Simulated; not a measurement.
# Na2MgC2O6Tl6As2S6, r2SCAN: a self-consistent calculation at fixed positions

Program: an electronic-structure code (development build), plane waves with its own PAW datasets. The cell is a stack of two films. It was generated, and needn't be a real material.

## Input

Lengths are in Å, energies in eV and positions fractional. Keys for the starting density, mixing and convergence are left out.

```yaml
crystal:
  lattice:
    - [6.173678, -0.000565, 0.021269]
    - [-1.837215, 5.230307, -0.025862]
    - [0.055226, -0.059933, 16.049041]
  atoms:
    - { symbol: Na, position: [0.908792, 0.478334, 0.025961] }
    - { symbol: Na, position: [0.571583, 0.302324, 0.170942] }
    - { symbol: Mg, position: [0.137092, 0.570651, 0.217315] }
    - { symbol: C, position: [0.983665, 0.994946, 0.113954] }
    - { symbol: C, position: [0.485907, 0.765024, 0.070322] }
    - { symbol: O, position: [0.042639, 0.071323, 0.048087] }
    - { symbol: O, position: [0.919987, 0.173838, 0.163832] }
    - { symbol: O, position: [0.965254, 0.768721, 0.132912] }
    - { symbol: O, position: [0.433331, 0.663551, 0.140765] }
    - { symbol: O, position: [0.529634, 0.595517, 0.020914] }
    - { symbol: O, position: [0.487973, 0.006991, 0.057068] }
    - { symbol: Tl, position: [0.251718, 0.196299, 0.536067] }
    - { symbol: Tl, position: [0.857579, 0.815636, 0.905068] }
    - { symbol: Tl, position: [0.40517, 0.736247, 0.383189] }
    - { symbol: Tl, position: [0.011132, 0.330005, 0.75974] }
    - { symbol: Tl, position: [0.831046, 0.57687, 0.52511] }
    - { symbol: Tl, position: [0.485338, 0.207227, 0.903492] }
    - { symbol: As, position: [0.901319, 0.238232, 0.32666] }
    - { symbol: As, position: [0.518078, 0.875549, 0.691466] }
    - { symbol: S, position: [0.874373, 0.854528, 0.314513] }
    - { symbol: S, position: [0.510146, 0.482843, 0.683977] }
    - { symbol: S, position: [0.633182, 0.965288, 0.547108] }
    - { symbol: S, position: [0.249969, 0.604422, 0.936783] }
    - { symbol: S, position: [0.519969, 0.236398, 0.313698] }
    - { symbol: S, position: [0.141832, 0.851136, 0.69235] }
kpoints:
  mp_grid: { grid: [3, 4, 2], shift: [0.0, 0.5, 0.0] }
magnetization:
  spin_polarized: false
scf:
  occupations: { method: fermi_dirac, width: 0.0645 }
  lower_state_search: "off"
hamiltonian:
  pseudopotentials: { kind: paw }
  xc: r2scan
basis:
  ecutwfc: 500
```

## Result

- Free energy: -92735.7586 eV per cell, -3709.4303 eV per atom (its zero depends on the PAW datasets)
- Energy extrapolated to zero smearing: -92735.6978 eV per cell
- Valence electrons: 216
- k-points at the start of the run: 12
- Spin: not polarised

Electrons near each atom are the smooth valence density's integral over a sphere (radii in Å: Na 1.40, Mg 1.40, C 1.06, O 0.95, Tl 1.40, As 1.40, S 1.32). The spheres may overlap, only waves up to 11 Å⁻¹ are summed, and the values aren't ionic charges.

| Atom | Electrons |
|---|---|
| Na 1 | 8.43 |
| Na 2 | 8.44 |
| Mg 3 | 8.86 |
| C 4 | 6.23 |
| C 5 | 5.68 |
| O 6 | 6.16 |
| O 7 | 5.80 |
| O 8 | 6.03 |
| O 9 | 6.03 |
| O 10 | 5.90 |
| O 11 | 5.83 |
| Tl 12 | 11.17 |
| Tl 13 | 11.17 |
| Tl 14 | 11.21 |
| Tl 15 | 11.17 |
| Tl 16 | 11.17 |
| Tl 17 | 11.14 |
| As 18 | 14.17 |
| As 19 | 14.13 |
| S 20 | 5.40 |
| S 21 | 5.37 |
| S 22 | 5.24 |
| S 23 | 5.17 |
| S 24 | 5.30 |
| S 25 | 5.28 |

Long-wave Fourier components of the smooth valence density, as its integral over the cell times exp(-iG·r), in electrons:

| h k l | d, Å | Re | Im |
|---|---|---|---|
| 0 0 1 | 16.048 | 15.5 | -13.8 |
| 0 0 2 | 8.024 | 2.36 | -15.7 |
| 1 0 0 | 5.825 | -1.05 | 9.74 |
| 1 0 1 | 5.482 | 9.59 | -8.30 |
| 1 0 -1 | 5.468 | -0.70 | 15.7 |
| 0 0 3 | 5.349 | 12.0 | -3.22 |
| 0 1 0 | 5.230 | -0.77 | 2.19 |
| 0 1 -1 | 4.984 | 3.52 | -3.82 |
| 0 1 1 | 4.962 | -8.79 | 10.7 |
| 1 -1 0 | 4.753 | -10.6 | 13.7 |
| 1 0 2 | 4.723 | -12.2 | 7.68 |
| 1 0 -2 | 4.705 | -2.72 | -2.97 |
| 1 -1 1 | 4.569 | 9.65 | 1.34 |
| 1 -1 -1 | 4.545 | -3.86 | -13.7 |

This state isn't known to be the ground state.
